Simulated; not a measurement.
# NaScSe2, RPBE with spin-orbit coupling: a self-consistent calculation at fixed positions

Program: an electronic-structure code (development build), plane waves with its own PAW datasets. The cell is strained, with displaced atoms. It was generated, and needn't be a real material.

## Input

Lengths are in Å, energies in eV and positions fractional. Keys for the starting density, mixing and convergence are left out.

```yaml
crystal:
  lattice:
    - [1.884616, 3.295249, 0.005165]
    - [-1.955412, 3.336123, 0.017693]
    - [0.001533, -2.18721, 6.720575]
  atoms:
    - { symbol: Na, position: [0.988403, 0.996444, 0.00493] }
    - { symbol: Sc, position: [0.485504, 0.521677, 0.483641] }
    - { symbol: Se, position: [0.230459, 0.223557, 0.710812] }
    - { symbol: Se, position: [0.75144, 0.768476, 0.279218] }
kpoints:
  mp_grid: { grid: [6, 5, 3], shift: [0.5, 0.5, 0.5] }
magnetization:
  noncollinear: true
  spin_orbit: true
scf:
  occupations: { method: fermi_dirac }
hamiltonian:
  pseudopotentials: { kind: paw_fr }
  xc: rpbe
basis:
  ecutwfc: 420
```

## Result

- Free energy: -14585.8320 eV per cell, -3646.4580 eV per atom (its zero depends on the PAW datasets)
- Energy extrapolated to zero smearing: -14585.8320 eV per cell
- Valence electrons: 52
- k-points at the start of the run: 45
- Spin: spinor wavefunctions, with every site's spin moment under 0.01 μB

Electrons near each atom are the smooth valence density's integral over a sphere (radii in Å: Na 1.40, Sc 1.40, Se 1.40). The spheres may overlap, only waves up to 11 Å⁻¹ are summed, and the values aren't ionic charges.

| Atom | Electrons |
|---|---|
| Na 1 | 8.31 |
| Sc 2 | 9.67 |
| Se 3 | 15.21 |
| Se 4 | 15.30 |

Long-wave Fourier components of the smooth valence density, as its integral over the cell times exp(-iG·r), in electrons:

| h k l | d, Å | Re | Im |
|---|---|---|---|
| 0 0 1 | 6.728 | -7.53 | -1.40 |
| 0 0 2 | 3.364 | -7.67 | -0.37 |
| 0 1 0 | 3.313 | 3.46 | 1.18 |
| 1 1 -1 | 3.268 | 0.35 | 1.86 |
| 1 0 0 | 3.248 | 1.70 | -0.01 |
| 0 1 -1 | 3.174 | -9.48 | -1.07 |
| 1 1 0 | 3.156 | -8.78 | -1.48 |
| 1 0 -1 | 3.132 | -9.03 | 0.06 |
| 0 1 1 | 2.805 | 32.0 | 0.85 |
| 1 1 -2 | 2.762 | 32.1 | -0.05 |
| 1 0 1 | 2.755 | 31.9 | 3.13 |
| 1 1 1 | 2.571 | 8.71 | 1.02 |
| 0 1 -2 | 2.568 | 6.62 | 2.15 |
| 1 0 -2 | 2.554 | 7.68 | 1.40 |

This state isn't known to be the ground state.
